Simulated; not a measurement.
# Cs2TeBr6, a composed functional: a self-consistent calculation at fixed positions

Program: an electronic-structure code (development build), plane waves with its own PAW datasets. The cell is disordered. It was generated, and needn't be a real material.

## Input

Lengths are in Å, energies in eV and positions fractional. Keys for the starting density, mixing and convergence are left out.

```yaml
crystal:
  lattice:
    - [6.468725, -0.187229, -1.114516]
    - [0.68618, 8.385513, -0.084822]
    - [-0.393857, 0.821878, 6.287509]
  atoms:
    - { symbol: Cs, position: [0.362468, 0.515034, 0.286041] }
    - { symbol: Cs, position: [0.557976, 0.99405, 0.408206] }
    - { symbol: Te, position: [0.734646, 0.760521, 0.995814] }
    - { symbol: Br, position: [0.438109, 0.290544, 0.835729] }
    - { symbol: Br, position: [0.831818, 0.40644, 0.116103] }
    - { symbol: Br, position: [0.921952, 0.535958, 0.550167] }
    - { symbol: Br, position: [0.879946, 0.160045, 0.863768] }
    - { symbol: Br, position: [0.266166, 0.728587, 0.729895] }
    - { symbol: Br, position: [0.084606, 0.195822, 0.512404] }
kpoints:
  mp_grid: { grid: [3, 2, 3], shift: [0.5, 0.5, 0.0] }
magnetization:
  spin_polarized: false
scf:
  occupations: { method: gaussian, width: 0.0374 }
  lower_state_search: "off"
hamiltonian:
  pseudopotentials: { kind: paw }
  xc: { exchange: { slater: 0.25, rpbe: 0.75 }, correlation: lda }
basis:
  ecutwfc: 420
```

## Result

- Free energy: -35136.4185 eV per cell, -3904.0465 eV per atom (its zero depends on the PAW datasets)
- Energy extrapolated to zero smearing: -35136.4184 eV per cell
- Valence electrons: 76
- k-points at the start of the run: 9
- Spin: not polarised

Electrons near each atom are the smooth valence density's integral over a sphere (radii in Å: Cs 1.40, Te 1.40, Br 1.40). The spheres may overlap, only waves up to 11 Å⁻¹ are summed, and the values aren't ionic charges.

| Atom | Electrons |
|---|---|
| Cs 1 | 6.71 |
| Cs 2 | 6.70 |
| Te 3 | 13.88 |
| Br 4 | 5.99 |
| Br 5 | 5.93 |
| Br 6 | 5.98 |
| Br 7 | 5.95 |
| Br 8 | 5.93 |
| Br 9 | 5.98 |

Long-wave Fourier components of the smooth valence density, as the integral over the cell of the density times exp(-iG·r), in electrons:

| h k l | d, Å | Re | Im |
|---|---|---|---|
| 0 1 0 | 8.330 | -7.31 | 2.57 |
| 1 0 0 | 6.364 | -0.82 | 11.8 |
| 0 0 1 | 6.126 | 5.74 | 3.78 |
| 0 1 1 | 5.274 | -0.63 | 12.5 |
| 1 1 0 | 5.273 | -10.5 | -1.97 |
| 1 0 -1 | 5.065 | -5.74 | 12.7 |
| 1 -1 0 | 4.866 | 3.56 | 8.61 |
| 0 1 -1 | 4.655 | -2.28 | 3.98 |
| 1 -1 -1 | 4.410 | 10.1 | -0.42 |
| 1 1 -1 | 4.250 | -0.27 | -3.09 |
| 0 2 0 | 4.165 | -9.64 | -2.76 |
| 1 0 1 | 3.963 | 0.09 | 19.1 |
| 1 1 1 | 3.783 | -3.08 | 5.27 |
| 0 2 1 | 3.674 | -12.4 | -7.71 |

This state isn't known to be the ground state.
